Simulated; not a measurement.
# BiNb2H8, a composed functional: a self-consistent calculation at fixed positions

Program: an electronic-structure code (development build), plane waves with its own PAW datasets. The cell is a crystal's, with a point defect. It was generated, and needn't be a real material.

## Input

Lengths are in Å, energies in eV and positions fractional. Keys for the starting density, mixing and convergence are left out.

```yaml
crystal:
  lattice:
    - [3.892852, -0.006425, -0.020563]
    - [1.958756, -7.55864, -0.010804]
    - [0.029524, -0.000391, -5.60816]
  atoms:
    - { symbol: Bi, position: [0.32636, 0.357783, 0.748596] }
    - { symbol: Nb, position: [0.086149, 0.837988, 0.753494] }
    - { symbol: Nb, position: [0.926259, 0.165989, 0.249898] }
    - { symbol: H, position: [0.995379, 0.002427, 0.996428] }
    - { symbol: H, position: [0.99261, 0.998854, 0.503821] }
    - { symbol: H, position: [0.619402, 0.779837, 0.745205] }
    - { symbol: H, position: [0.391298, 0.22045, 0.240185] }
    - { symbol: H, position: [0.161261, 0.649135, 0.521008] }
    - { symbol: H, position: [0.825762, 0.35111, 0.015431] }
    - { symbol: H, position: [0.814247, 0.353252, 0.48607] }
    - { symbol: H, position: [0.169589, 0.652514, 0.994018] }
kpoints:
  mp_grid: { grid: [5, 3, 3], shift: [0.5, 0.5, 0.0] }
magnetization:
  spin_polarized: false
scf:
  occupations: { method: fermi_dirac }
  lower_state_search: "off"
hamiltonian:
  pseudopotentials: { kind: paw }
  xc: { exchange: { b88: 0.38, rpbe: 0.62 }, correlation: pbe }
basis:
  ecutwfc: 420
```

## Result

- Free energy: -21669.1001 eV per cell, -1969.9182 eV per atom (its zero depends on the PAW datasets)
- Energy extrapolated to zero smearing: -21668.9999 eV per cell
- Valence electrons: 49
- k-points at the start of the run: 23
- Spin: not polarised

Electrons near each atom are the smooth valence density's integral over a sphere (radii in Å: Bi 1.40, Nb 1.40, H 0.66). The spheres may overlap, only waves up to 11 Å⁻¹ are summed, and the values aren't ionic charges.

| Atom | Electrons |
|---|---|
| Bi 1 | 12.49 |
| Nb 2 | 11.06 |
| Nb 3 | 11.12 |
| H 4 | 0.73 |
| H 5 | 0.73 |
| H 6 | 0.67 |
| H 7 | 0.67 |
| H 8 | 0.62 |
| H 9 | 0.64 |
| H 10 | 0.64 |
| H 11 | 0.62 |

Long-wave Fourier components of the smooth valence density, as its integral over the cell times exp(-iG·r), in electrons:

| h k l | d, Å | Re | Im |
|---|---|---|---|
| 0 1 0 | 7.555 | 3.51 | -10.3 |
| 0 0 1 | 5.608 | 0.17 | 11.9 |
| 0 1 1 | 4.503 | -9.27 | -6.30 |
| 0 1 -1 | 4.503 | 9.65 | 6.62 |
| 0 2 0 | 3.778 | -10.8 | 9.36 |
| 1 1 0 | 3.773 | 12.2 | 8.18 |
| 1 0 0 | 3.767 | 12.0 | -8.85 |
| 1 1 1 | 3.145 | -13.8 | -2.98 |
| 1 0 1 | 3.142 | 13.5 | -4.09 |
| 0 2 1 | 3.133 | -20.5 | -1.40 |
| 0 2 -1 | 3.133 | 20.3 | 1.39 |
| 1 1 -1 | 3.115 | 14.0 | 2.90 |
| 1 0 -1 | 3.112 | -13.0 | 3.80 |
| 1 2 0 | 3.085 | 7.16 | -2.21 |

This state isn't known to be the ground state.
